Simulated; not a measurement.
# Ge2Au2Y2, PBE0: a self-consistent calculation at fixed positions

Program: an electronic-structure code (development build), plane waves with its own PAW datasets. The cell is strained, with displaced atoms. It was generated, and needn't be a real material.

## Input

Lengths are in Å, energies in eV and positions fractional. Keys for the starting density, mixing and convergence are left out.

```yaml
crystal:
  lattice:
    - [2.249878, 3.896865, -0.013284]
    - [-2.261013, 3.903294, -0.008838]
    - [-0.007368, -0.021167, 7.401428]
  atoms:
    - { symbol: Ge, position: [0.350239, 0.312903, 0.82976] }
    - { symbol: Ge, position: [0.691587, 0.651451, 0.320401] }
    - { symbol: Au, position: [0.323743, 0.33521, 0.253317] }
    - { symbol: Au, position: [0.659848, 0.670478, 0.747834] }
    - { symbol: "Y", position: [0.980443, 0.032162, 0.024604] }
    - { symbol: "Y", position: [0.986153, 0.004515, 0.52213] }
kpoints:
  mp_grid: { grid: [3, 3, 2], shift: [0, 0, 0] }
magnetization:
  spin_polarized: false
scf:
  occupations: { method: fermi_dirac }
hamiltonian:
  pseudopotentials: { kind: paw }
  xc: pbe0
basis:
  ecutwfc: 420
```

## Result

The hybrid ran on the mesh above. Its free energy and density were then corrected to a 5×5×3 mesh, by adding the change that a PBE run showed between the two meshes.

- Free energy: -42597.3479 eV per cell, -7099.5580 eV per atom (its zero depends on the PAW datasets)
- Valence electrons: 88
- k-points at the start of the run: 10
- Spin: not polarised

Electrons near each atom are the smooth valence density's integral over a sphere (radii in Å: Ge 1.40, Au 1.40, Y 1.40). The spheres may overlap, only waves up to 11 Å⁻¹ are summed, and the values aren't ionic charges.

| Atom | Electrons |
|---|---|
| Ge 1 | 13.00 |
| Ge 2 | 13.01 |
| Au 3 | 18.00 |
| Au 4 | 17.97 |
| Y 5 | 8.77 |
| Y 6 | 8.75 |

Long-wave Fourier components of the smooth valence density, as the integral over the cell of the density times exp(-iG·r), in electrons:

| h k l | d, Å | Re | Im |
|---|---|---|---|
| 0 0 1 | 7.401 | 0.06 | -0.47 |
| 0 1 0 | 3.910 | -11.4 | -2.52 |
| 1 0 0 | 3.900 | -11.1 | 2.09 |
| 1 1 0 | 3.900 | -13.0 | -0.40 |
| 0 0 2 | 3.701 | -27.7 | 14.0 |
| 0 1 -1 | 3.459 | 7.61 | -11.6 |
| 1 1 -1 | 3.458 | -6.63 | 6.04 |
| 1 0 -1 | 3.457 | 5.38 | -4.70 |
| 0 1 1 | 3.455 | -6.05 | -7.01 |
| 1 0 1 | 3.444 | -7.72 | -11.2 |
| 1 1 1 | 3.442 | 6.75 | 8.27 |
| 1 1 -2 | 2.692 | 26.4 | 11.5 |
| 1 0 -2 | 2.691 | 23.3 | 9.70 |
| 0 1 -2 | 2.689 | 22.4 | 8.32 |

This state isn't known to be the ground state.
